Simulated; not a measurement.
# SBeO4, PBE: a self-consistent calculation at fixed positions

Program: an electronic-structure code (development build), plane waves with its own PAW datasets. The cell is strained, with displaced atoms. It was generated, and needn't be a real material.

## Input

Lengths are in Å, energies in eV and positions fractional. Keys for the starting density, mixing and convergence are left out.

```yaml
crystal:
  lattice:
    - [-0.00932, 4.452148, -0.015742]
    - [4.497194, -0.00932, 0.046378]
    - [2.208301, 2.23351, -3.456119]
  atoms:
    - { symbol: S, position: [0.006937, 0.999071, 0.997771] }
    - { symbol: Be, position: [0.746806, 0.253957, 0.495272] }
    - { symbol: O, position: [0.36161, 0.005258, 0.744621] }
    - { symbol: O, position: [0.999797, 0.101696, 0.260979] }
    - { symbol: O, position: [0.898188, 0.255631, 0.736254] }
    - { symbol: O, position: [0.747547, 0.637348, 0.257409] }
kpoints:
  mp_grid: { grid: [5, 5, 5], shift: [0.0, 0.0, 0.5] }
magnetization:
  spin_polarized: false
scf:
  occupations: { method: fermi_dirac }
  lower_state_search: "off"
hamiltonian:
  pseudopotentials: { kind: paw }
  xc: pbe
basis:
  ecutwfc: 420
```

## Result

- Free energy: -3265.1710 eV per cell, -544.1952 eV per atom (its zero depends on the PAW datasets)
- Energy extrapolated to zero smearing: -3265.1710 eV per cell
- Valence electrons: 32
- k-points at the start of the run: 63
- Spin: not polarised

Electrons near each atom are the smooth valence density's integral over a sphere (radii in Å: S 1.32, Be 1.31, O 0.95). The spheres may overlap, only waves up to 11 Å⁻¹ are summed, and the values aren't ionic charges.

| Atom | Electrons |
|---|---|
| S 1 | 9.94 |
| Be 2 | 5.40 |
| O 3 | 6.09 |
| O 4 | 6.01 |
| O 5 | 5.97 |
| O 6 | 6.00 |

Long-wave Fourier components of the smooth valence density, as the integral over the cell of the density times exp(-iG·r), in electrons:

| h k l | d, Å | Re | Im |
|---|---|---|---|
| 0 1 0 | 3.810 | 8.67 | -5.13 |
| 1 0 1 | 3.759 | 8.32 | -5.33 |
| 0 1 1 | 3.739 | 8.69 | 5.32 |
| 1 0 0 | 3.736 | 8.70 | 4.79 |
| 0 0 1 | 3.471 | 0.96 | 0.02 |
| 1 -1 0 | 3.170 | 3.38 | -0.35 |
| 1 1 1 | 3.157 | 3.05 | -0.02 |
| 1 -1 1 | 2.364 | 1.37 | -10.7 |
| 1 1 0 | 2.347 | 1.31 | -10.5 |
| 1 1 2 | 2.325 | 1.52 | 10.2 |
| 1 -1 -1 | 2.318 | 1.50 | 10.0 |
| 0 2 1 | 2.248 | -5.29 | -0.03 |
| 2 0 1 | 2.226 | -5.62 | -0.08 |
| 0 1 -1 | 2.075 | -3.16 | -2.27 |

This state isn't known to be the ground state.
